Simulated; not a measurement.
# Pb8Br16, a composed functional: a self-consistent calculation at fixed positions

Program: an electronic-structure code (development build), plane waves with its own PAW datasets. The cell is strained, with displaced atoms. It was generated, and needn't be a real material.

## Input

Lengths are in Å, energies in eV and positions fractional. Keys for the starting density, mixing and convergence are left out.

```yaml
crystal:
  lattice:
    - [9.53974, 0.053119, -0.061661]
    - [0.014223, 8.281082, 4.903054]
    - [-0.076326, -8.184281, 4.73922]
  atoms:
    - { symbol: Pb, position: [0.119099, 0.730803, 0.51622] }
    - { symbol: Pb, position: [0.067459, 0.254594, 0.005525] }
    - { symbol: Pb, position: [0.879517, 0.769327, 0.018042] }
    - { symbol: Pb, position: [0.905284, 0.262158, 0.537554] }
    - { symbol: Pb, position: [0.566976, 0.489061, 0.25483] }
    - { symbol: Pb, position: [0.582272, 0.994298, 0.780931] }
    - { symbol: Pb, position: [0.418854, 0.011382, 0.2594] }
    - { symbol: Pb, position: [0.438554, 0.524757, 0.740769] }
    - { symbol: Br, position: [0.04296, 0.114458, 0.231727] }
    - { symbol: Br, position: [0.075187, 0.57023, 0.684893] }
    - { symbol: Br, position: [0.933864, 0.478375, 0.341367] }
    - { symbol: Br, position: [0.903351, 0.948619, 0.789267] }
    - { symbol: Br, position: [0.551228, 0.675782, 0.051042] }
    - { symbol: Br, position: [0.59643, 0.196737, 0.55271] }
    - { symbol: Br, position: [0.425521, 0.806501, 0.436352] }
    - { symbol: Br, position: [0.440085, 0.285814, 0.970196] }
    - { symbol: Br, position: [0.852528, 0.864727, 0.396661] }
    - { symbol: Br, position: [0.834391, 0.353979, 0.876129] }
    - { symbol: Br, position: [0.175656, 0.610721, 0.052554] }
    - { symbol: Br, position: [0.173206, 0.101125, 0.579919] }
    - { symbol: Br, position: [0.301237, 0.358608, 0.364932] }
    - { symbol: Br, position: [0.34321, 0.915034, 0.87638] }
    - { symbol: Br, position: [0.66707, 0.085732, 0.109345] }
    - { symbol: Br, position: [0.668635, 0.619298, 0.663036] }
kpoints:
  mp_grid: { grid: [2, 2, 3], shift: [0.5, 0.0, 0.0] }
magnetization:
  spin_polarized: false
scf:
  occupations: { method: gaussian, width: 0.0556 }
  lower_state_search: "off"
hamiltonian:
  pseudopotentials: { kind: paw }
  xc: { exchange: r2scan, correlation: pbesol }
basis:
  ecutwfc: 500
```

## Result

- Free energy: -140292.3727 eV per cell, -5845.5155 eV per atom (its zero depends on the PAW datasets)
- Energy extrapolated to zero smearing: -140292.3727 eV per cell
- Valence electrons: 224
- k-points at the start of the run: 6
- Spin: not polarised

Electrons near each atom are the smooth valence density's integral over a sphere (radii in Å: Pb 1.40, Br 1.40). The spheres may overlap, only waves up to 11 Å⁻¹ are summed, and the values aren't ionic charges.

| Atom | Electrons |
|---|---|
| Pb 1 | 11.77 |
| Pb 2 | 11.71 |
| Pb 3 | 11.64 |
| Pb 4 | 11.75 |
| Pb 5 | 11.74 |
| Pb 6 | 11.82 |
| Pb 7 | 11.70 |
| Pb 8 | 11.82 |
| Br 9 | 6.14 |
| Br 10 | 6.17 |
| Br 11 | 6.15 |
| Br 12 | 6.12 |
| Br 13 | 6.15 |
| Br 14 | 6.12 |
| Br 15 | 6.12 |
| Br 16 | 6.18 |
| Br 17 | 6.07 |
| Br 18 | 6.12 |
| Br 19 | 6.06 |
| Br 20 | 6.07 |
| Br 21 | 6.08 |
| Br 22 | 6.14 |
| Br 23 | 6.12 |
| Br 24 | 6.16 |

Long-wave Fourier components of the smooth valence density, as the integral over the cell of the density times exp(-iG·r), in electrons:

| h k l | d, Å | Re | Im |
|---|---|---|---|
| 1 0 0 | 9.539 | -3.66 | 3.39 |
| 0 1 0 | 8.393 | 0.50 | -0.95 |
| 0 0 1 | 8.247 | -0.65 | 3.91 |
| 0 1 -1 | 8.231 | 9.47 | -0.07 |
| 1 -1 0 | 6.319 | -3.60 | 7.87 |
| 1 0 -1 | 6.291 | -0.69 | 5.17 |
| 1 1 0 | 6.283 | -0.91 | -1.84 |
| 1 1 -1 | 6.267 | -6.57 | -3.61 |
| 1 -1 1 | 6.197 | 4.99 | -1.02 |
| 1 0 1 | 6.187 | -11.4 | 7.61 |
| 0 1 1 | 4.820 | -1.28 | -1.34 |
| 0 2 -1 | 4.811 | -1.86 | 0.35 |
| 2 0 0 | 4.769 | 41.0 | 2.79 |
| 0 1 -2 | 4.728 | 0.03 | -7.02 |

This state isn't known to be the ground state.
